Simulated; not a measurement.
# K4Zr4Cu4S12, a composed functional: a self-consistent calculation at fixed positions

Program: an electronic-structure code (development build), plane waves with its own PAW datasets. The cell is a slab in vacuum. It was generated, and needn't be a real material.

## Input

Lengths are in Å, energies in eV and positions fractional. Keys for the starting density, mixing and convergence are left out.

```yaml
crystal:
  lattice:
    - [3.657476, 0.0, 0.0]
    - [0.135714, -9.8215, 0.0]
    - [0.0, 0.0, 31.3687409]
  atoms:
    - { symbol: K, position: [0.90851, 0.751049, 0.33751517] }
    - { symbol: K, position: [0.386349, 0.763509, 0.58271466] }
    - { symbol: K, position: [0.409422, 0.261184, 0.32987134] }
    - { symbol: K, position: [0.88647, 0.269508, 0.57761903] }
    - { symbol: Zr, position: [0.364561, 0.004204, 0.4549452] }
    - { symbol: Zr, position: [0.839323, 0.024561, 0.69890616] }
    - { symbol: Zr, position: [0.392573, 0.521029, 0.45566003] }
    - { symbol: Zr, position: [0.851448, 0.52862, 0.69943654] }
    - { symbol: Cu, position: [0.880025, 0.760852, 0.472584] }
    - { symbol: Cu, position: [0.344281, 0.775042, 0.71468567] }
    - { symbol: Cu, position: [0.894074, 0.26201, 0.43852568] }
    - { symbol: Cu, position: [0.334525, 0.267916, 0.67969474] }
    - { symbol: S, position: [0.398287, 0.948407, 0.27097039] }
    - { symbol: S, position: [0.893474, 0.966213, 0.508952] }
    - { symbol: S, position: [0.91119, 0.458028, 0.40194805] }
    - { symbol: S, position: [0.336372, 0.476007, 0.64505196] }
    - { symbol: S, position: [0.889383, 0.061102, 0.40201176] }
    - { symbol: S, position: [0.375281, 0.07852, 0.64517789] }
    - { symbol: S, position: [0.419366, 0.541623, 0.27356525] }
    - { symbol: S, position: [0.880375, 0.559156, 0.51029202] }
    - { symbol: S, position: [0.411812, 0.755967, 0.42764921] }
    - { symbol: S, position: [0.856828, 0.772889, 0.66852271] }
    - { symbol: S, position: [0.387317, 0.259787, 0.48501161] }
    - { symbol: S, position: [0.8525, 0.27543, 0.72902961] }
kpoints:
  mp_grid: { grid: [5, 2, 1], shift: [0.5, 0.0, 0.0] }
magnetization:
  spin_polarized: false
scf:
  occupations: { method: fermi_dirac }
  lower_state_search: "off"
hamiltonian:
  pseudopotentials: { kind: paw }
  xc: { exchange: r2scan, correlation: pbesol }
efield:
  axis: 3
  dipole_correction: true
basis:
  ecutwfc: 500
```

## Result

- Free energy: -60461.2839 eV per cell, -2519.2202 eV per atom (its zero depends on the PAW datasets)
- Energy extrapolated to zero smearing: -60461.0654 eV per cell
- Valence electrons: 232
- k-points at the start of the run: 6
- Spin: not polarised

Electrons near each atom are the smooth valence density's integral over a sphere (radii in Å: K 1.40, Zr 1.40, Cu 1.40, S 1.32). The spheres may overlap, only waves up to 11 Å⁻¹ are summed, and the values aren't ionic charges.

| Atom | Electrons |
|---|---|
| K 1 | 7.81 |
| K 2 | 7.80 |
| K 3 | 7.80 |
| K 4 | 7.81 |
| Zr 5 | 10.01 |
| Zr 6 | 9.88 |
| Zr 7 | 10.01 |
| Zr 8 | 9.86 |
| Cu 9 | 18.92 |
| Cu 10 | 18.47 |
| Cu 11 | 18.87 |
| Cu 12 | 18.90 |
| S 13 | 4.85 |
| S 14 | 5.52 |
| S 15 | 5.51 |
| S 16 | 5.47 |
| S 17 | 5.52 |
| S 18 | 5.57 |
| S 19 | 4.87 |
| S 20 | 5.51 |
| S 21 | 5.61 |
| S 22 | 5.50 |
| S 23 | 5.48 |
| S 24 | 5.43 |

Long-wave Fourier components of the smooth valence density, as its integral over the cell times exp(-iG·r), in electrons:

| h k l | d, Å | Re | Im |
|---|---|---|---|
| 0 0 1 | 31.369 | -149 | 33.7 |
| 0 0 2 | 15.684 | 5.89 | -3.56 |
| 0 0 3 | 10.456 | 32.9 | -64.4 |
| 0 1 0 | 9.822 | -0.91 | 0.92 |
| 0 1 1 | 9.373 | 1.95 | 2.26 |
| 0 1 -1 | 9.373 | 0.01 | 0.19 |
| 0 1 2 | 8.324 | -1.23 | -0.15 |
| 0 1 -2 | 8.324 | 0.45 | 0.75 |
| 0 0 4 | 7.842 | 30.3 | 90.9 |
| 0 1 3 | 7.159 | -3.56 | -13.9 |
| 0 1 -3 | 7.159 | 0.75 | -11.9 |
| 0 0 5 | 6.274 | -64.9 | -52.4 |
| 0 1 4 | 6.128 | 11.4 | 25.0 |
| 0 1 -4 | 6.128 | -6.02 | 23.1 |

This state isn't known to be the ground state.
